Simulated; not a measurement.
# CoO, r2SCAN: a self-consistent calculation at fixed positions

Program: an electronic-structure code (development build), plane waves with its own PAW datasets. The cell is a known structure type with other elements put in, at an estimated volume. It was generated, and needn't be a real material.

## Input

Lengths are in Å, energies in eV and positions fractional. Keys for the starting density, mixing and convergence are left out.

```yaml
crystal:
  lattice:
    - [2.809005, 0.0, 0.0]
    - [0.0, 2.809005, 0.0]
    - [0.0, 0.0, 4.868941]
  atoms:
    - { symbol: Co, position: [0.0, 0.0, 0.0] }
    - { symbol: O, position: [0.5, 0.5, 0.5] }
kpoints:
  mp_grid: { grid: [6, 6, 4], shift: [0.0, 0.0, 0.5] }
magnetization:
  spin_polarized: false
scf:
  occupations: { method: fermi_dirac }
  lower_state_search: "off"
hamiltonian:
  pseudopotentials: { kind: paw }
  xc: r2scan
basis:
  ecutwfc: 500
```

## Result

- Free energy: -5691.4011 eV per cell, -2845.7005 eV per atom (its zero depends on the PAW datasets)
- Energy extrapolated to zero smearing: -5691.2542 eV per cell
- Valence electrons: 23
- k-points at the start of the run: 20
- Spin: not polarised

Electrons near each atom are the smooth valence density's integral over a sphere (radii in Å: Co 1.39, O 0.95). The spheres may overlap, only waves up to 11 Å⁻¹ are summed, and the values aren't ionic charges.

| Atom | Electrons |
|---|---|
| Co 1 | 15.62 |
| O 2 | 5.17 |

Long-wave Fourier components of the smooth valence density, as its integral over the cell times exp(-iG·r), in electrons:

| h k l | d, Å | Re | Im |
|---|---|---|---|
| 0 0 1 | 4.869 | 9.38 | 0.00 |
| 0 1 0 | 2.809 | 7.86 | 0.00 |
| 1 0 0 | 2.809 | 7.86 | 0.00 |
| 0 0 2 | 2.434 | 14.9 | 0.00 |
| 0 1 1 | 2.433 | 14.7 | 0.00 |
| 0 1 -1 | 2.433 | 14.7 | 0.00 |
| 1 0 1 | 2.433 | 14.7 | 0.00 |
| 1 0 -1 | 2.433 | 14.7 | 0.00 |
| 1 1 0 | 1.986 | 12.4 | 0.00 |
| 1 -1 0 | 1.986 | 12.4 | 0.00 |
| 0 1 2 | 1.840 | 6.63 | 0.00 |
| 0 1 -2 | 1.840 | 6.63 | 0.00 |
| 1 0 2 | 1.840 | 6.63 | 0.00 |
| 1 0 -2 | 1.840 | 6.63 | 0.00 |

This state isn't known to be the ground state.
